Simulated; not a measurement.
# BaSnAg2Se4, PBE: a self-consistent calculation at fixed positions

Program: an electronic-structure code (development build), plane waves with its own PAW datasets. The cell is a known structure type with other elements put in, then strained and with its atoms displaced. It was generated, and needn't be a real material.

## Input

Lengths are in Å, energies in eV and positions fractional. Keys for the starting density, mixing and convergence are left out.

```yaml
crystal:
  lattice:
    - [-3.713636, 4.253631, 3.580508]
    - [3.737011, -4.256674, 3.608418]
    - [3.723067, 4.264955, -3.584112]
  atoms:
    - { symbol: Ba, position: [0.960425, 0.024788, 0.001401] }
    - { symbol: Sn, position: [0.508785, 0.000149, 0.50837] }
    - { symbol: Ag, position: [0.209216, 0.516853, 0.715218] }
    - { symbol: Ag, position: [0.827308, 0.505954, 0.29143] }
    - { symbol: Se, position: [0.511609, 0.378189, 0.53017] }
    - { symbol: Se, position: [0.876904, 0.005814, 0.483828] }
    - { symbol: Se, position: [0.488881, 0.025907, 0.857584] }
    - { symbol: Se, position: [0.105384, 0.585619, 0.136104] }
kpoints:
  mp_grid: { grid: [4, 4, 3], shift: [0.0, 0.0, 0.0] }
magnetization:
  spin_polarized: false
scf:
  occupations: { method: fermi_dirac, width: 0.0256 }
  lower_state_search: "off"
hamiltonian:
  pseudopotentials: { kind: paw }
  xc: pbe
basis:
  ecutwfc: 420
```

## Result

- Free energy: -49035.7840 eV per cell, -6129.4730 eV per atom (its zero depends on the PAW datasets)
- Energy extrapolated to zero smearing: -49035.7840 eV per cell
- Valence electrons: 126
- k-points at the start of the run: 26
- Spin: not polarised

Electrons near each atom are the smooth valence density's integral over a sphere (radii in Å: Ba 1.40, Sn 1.40, Ag 1.40, Se 1.40). The spheres may overlap, only waves up to 11 Å⁻¹ are summed, and the values aren't ionic charges.

| Atom | Electrons |
|---|---|
| Ba 1 | 7.34 |
| Sn 2 | 12.48 |
| Ag 3 | 17.91 |
| Ag 4 | 18.10 |
| Se 5 | 15.03 |
| Se 6 | 15.06 |
| Se 7 | 15.20 |
| Se 8 | 15.20 |

Long-wave Fourier components of the smooth valence density, as its integral over the cell times exp(-iG·r), in electrons:

| h k l | d, Å | Re | Im |
|---|---|---|---|
| 0 0 1 | 5.618 | -22.4 | 2.32 |
| 1 -1 0 | 5.606 | -26.9 | 2.16 |
| 0 1 -1 | 5.496 | -8.02 | -5.27 |
| 1 0 0 | 5.492 | 0.24 | 2.16 |
| 0 1 0 | 5.193 | -9.32 | -3.99 |
| 1 0 -1 | 5.160 | -7.58 | 10.5 |
| 1 -1 1 | 4.259 | -36.7 | 2.51 |
| 1 -1 -1 | 3.730 | 4.16 | 0.08 |
| 1 1 -1 | 3.594 | 6.01 | -6.56 |
| 1 0 1 | 3.295 | 32.1 | -35.9 |
| 1 -2 1 | 3.292 | 30.8 | -35.4 |
| 0 1 -2 | 3.288 | 33.6 | -35.0 |
| 2 -1 0 | 3.281 | 26.3 | 30.7 |
| 0 1 1 | 3.095 | 5.02 | 23.2 |

This state isn't known to be the ground state.
